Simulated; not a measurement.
# NaO3Fe2, a composed functional: a self-consistent calculation at fixed positions

Program: an electronic-structure code (development build), plane waves with its own PAW datasets. The cell is strained, with displaced atoms. It was generated, and needn't be a real material.

## Input

Lengths are in Å, energies in eV and positions fractional. Keys for the starting density, mixing and convergence are left out.

```yaml
crystal:
  lattice:
    - [3.09909, -0.080569, 0.037879]
    - [-1.61932, 2.668903, -0.00838]
    - [0.096693, 0.031125, 7.476783]
  atoms:
    - { symbol: Na, position: [0.992847, 0.991982, 0.503124] }
    - { symbol: O, position: [0.327912, 0.655979, 0.66422] }
    - { symbol: O, position: [0.68282, 0.341943, 0.334314] }
    - { symbol: O, position: [0.054014, 0.037673, 0.992733] }
    - { symbol: Fe, position: [0.296676, 0.651034, 0.171982], spin: 4.0 }
    - { symbol: Fe, position: [0.672291, 0.328629, 0.831741], spin: 4.0 }
kpoints:
  mp_grid: { grid: [7, 7, 3], shift: [0, 0, 0] }
magnetization:
  spin_polarized: true
scf:
  occupations: { method: fermi_dirac }
hamiltonian:
  pseudopotentials: { kind: paw }
  xc: { exchange: pbe, correlation: pbe, exx: { coeff: 0.291 } }
basis:
  ecutwfc: 420
```

## Result

- Free energy: -12147.8480 eV per cell, -2024.6413 eV per atom (its zero depends on the PAW datasets)
- Energy extrapolated to zero smearing: -12147.8477 eV per cell
- Valence electrons: 59
- k-points at the start of the run: 74
- Spin: collinear
- Total spin moment of the cell: about 9.0 μB

Electrons near each atom are the smooth valence density's integral over a sphere (radii in Å: Na 1.40, O 0.95, Fe 1.40). The spheres may overlap, only waves up to 11 Å⁻¹ are summed, and the values aren't ionic charges. The spin moments are the program's own, from other spheres that don't overlap.

| Atom | Electrons | Spin moment, μB |
|---|---|---|
| Na 1 | 9.06 | 0.00 |
| O 2 | 5.70 | 0.34 |
| O 3 | 5.72 | 0.28 |
| O 4 | 5.76 | 0.28 |
| Fe 5 | 15.32 | 3.66 |
| Fe 6 | 15.32 | 3.84 |

Long-wave Fourier components of the smooth valence density, as its integral over the cell times exp(-iG·r), in electrons:

| h k l | d, Å | Re | Im |
|---|---|---|---|
| 0 0 1 | 7.475 | 5.62 | 0.19 |
| 0 0 2 | 3.737 | -6.00 | 0.40 |
| 1 -1 0 | 2.730 | -6.06 | -0.69 |
| 0 1 0 | 2.626 | -5.22 | -1.36 |
| 1 0 0 | 2.607 | -1.27 | -1.71 |
| 1 -1 1 | 2.579 | 2.63 | 0.30 |
| 1 -1 -1 | 2.550 | -14.4 | -1.99 |
| 0 0 3 | 2.492 | -14.4 | 1.71 |
| 0 1 1 | 2.485 | 3.96 | -0.42 |
| 1 0 1 | 2.482 | -14.3 | -3.23 |
| 0 1 -1 | 2.470 | -14.4 | -3.03 |
| 1 0 -1 | 2.442 | 5.55 | -0.34 |
| 1 -1 2 | 2.223 | 34.5 | -0.32 |
| 1 -1 -2 | 2.186 | -1.21 | -0.80 |

This state isn't known to be the ground state.
